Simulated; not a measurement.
# CdBr2, a composed functional: a self-consistent calculation at fixed positions

Program: an electronic-structure code (development build), plane waves with its own PAW datasets. The cell is a crystal's, with a point defect. It was generated, and needn't be a real material.

## Input

Lengths are in Å, energies in eV and positions fractional. Keys for the starting density, mixing and convergence are left out.

```yaml
crystal:
  lattice:
    - [0.021808, 4.578491, -0.059043]
    - [4.469062, 0.021808, -0.010469]
    - [2.258188, 2.372075, -5.650472]
  atoms:
    - { symbol: Cd, position: [0.822369, 0.838583, 0.278104] }
    - { symbol: Br, position: [0.390631, 0.319663, 0.282448] }
    - { symbol: Br, position: [0.657939, 0.569667, 0.730564] }
kpoints:
  mp_grid: { grid: [3, 3, 2], shift: [0, 0, 0] }
magnetization:
  spin_polarized: false
scf:
  occupations: { method: fermi_dirac }
hamiltonian:
  pseudopotentials: { kind: paw }
  xc: { exchange: pbesol, correlation: pbesol, exx: { coeff: 0.361 } }
basis:
  ecutwfc: 420
```

## Result

The hybrid ran on the mesh above. Its free energy and density were then corrected to a 4×4×3 mesh, by adding the change that a PBEsol run showed between the two meshes.

- Free energy: -13734.7973 eV per cell, -4578.2658 eV per atom (its zero depends on the PAW datasets)
- Valence electrons: 34
- k-points at the start of the run: 10
- Spin: not polarised

Electrons near each atom are the smooth valence density's integral over a sphere (radii in Å: Cd 1.40, Br 1.40). The spheres may overlap, only waves up to 11 Å⁻¹ are summed, and the values aren't ionic charges.

| Atom | Electrons |
|---|---|
| Cd 1 | 18.39 |
| Br 2 | 6.02 |
| Br 3 | 6.04 |

Long-wave Fourier components of the smooth valence density, as its integral over the cell times exp(-iG·r), in electrons:

| h k l | d, Å | Re | Im |
|---|---|---|---|
| 0 0 1 | 5.614 | -5.02 | -16.8 |
| 1 0 1 | 4.277 | 7.22 | -8.31 |
| 1 0 0 | 4.201 | 0.91 | 15.2 |
| 0 1 1 | 4.158 | 6.71 | -12.2 |
| 0 1 0 | 4.146 | 2.35 | 11.2 |
| 1 1 1 | 3.213 | 19.2 | 6.18 |
| 1 -1 0 | 3.182 | 19.3 | -1.60 |
| 1 0 2 | 2.935 | -4.96 | -10.2 |
| 0 1 2 | 2.876 | -5.89 | -6.70 |
| 0 1 -1 | 2.863 | -8.22 | 6.35 |
| 1 0 -1 | 2.862 | -8.29 | 2.97 |
| 1 1 2 | 2.814 | 1.21 | -12.8 |
| 0 0 2 | 2.807 | -16.8 | 4.79 |
| 1 -1 1 | 2.786 | -1.53 | -12.4 |

This state isn't known to be the ground state.
